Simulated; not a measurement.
# Ge2, a composed functional: a self-consistent calculation at fixed positions

Program: an electronic-structure code (development build), plane waves with its own PAW datasets. The cell matches entry 9011050 of the Crystallography Open Database, at 1.032 times its volume per atom.

## Input

Lengths are in Å, energies in eV and positions fractional. Keys for the starting density, mixing and convergence are left out.

```yaml
crystal:
  lattice:
    - [0.0, 2.85836397, 2.85836397]
    - [2.85836397, 0.0, 2.85836397]
    - [2.85836397, 2.85836397, 0.0]
  atoms:
    - { symbol: Ge, position: [0.0, 0.0, 0.0] }
    - { symbol: Ge, position: [0.25, 0.25, 0.25] }
kpoints:
  mp_grid: { grid: [5, 5, 5], shift: [0.0, 0.0, 0.0] }
magnetization:
  spin_polarized: false
scf:
  occupations: { method: fermi_dirac, width: 0.0414 }
hamiltonian:
  pseudopotentials: { kind: paw }
  xc: { exchange: r2scan, correlation: pbesol }
basis:
  ecutwfc: 500
```

## Result

- Free energy: -8616.6017 eV per cell, -4308.3008 eV per atom (its zero depends on the PAW datasets)
- Energy extrapolated to zero smearing: -8616.6017 eV per cell
- Valence electrons: 28
- k-points at the start of the run: 10
- Spin: not polarised

Electrons near each atom are the smooth valence density's integral over a sphere (radii in Å: Ge 1.40). The spheres may overlap, only waves up to 11 Å⁻¹ are summed, and the values aren't ionic charges.

| Atom | Electrons |
|---|---|
| Ge 1 | 13.07 |
| Ge 2 | 13.07 |

Long-wave Fourier components of the smooth valence density, as its integral over the cell times exp(-iG·r), in electrons:

| h k l | d, Å | Re | Im |
|---|---|---|---|
| 0 0 1 | 3.301 | 10.2 | -10.2 |
| 0 1 0 | 3.301 | 10.2 | -10.2 |
| 1 0 0 | 3.301 | 10.2 | -10.2 |
| 1 1 1 | 3.301 | 10.2 | 10.2 |
| 0 1 -1 | 2.021 | 14.7 | 0.00 |
| 1 0 -1 | 2.021 | 14.7 | 0.00 |
| 1 1 2 | 2.021 | 14.7 | 0.00 |
| 1 -1 0 | 2.021 | 14.7 | 0.00 |
| 1 2 1 | 2.021 | 14.7 | 0.00 |
| 2 1 1 | 2.021 | 14.7 | 0.00 |
| 0 1 2 | 1.724 | 6.35 | 6.35 |
| 0 2 1 | 1.724 | 6.35 | 6.35 |
| 1 0 2 | 1.724 | 6.35 | 6.35 |
| 1 1 -1 | 1.724 | 6.35 | -6.35 |

This state isn't known to be the ground state.
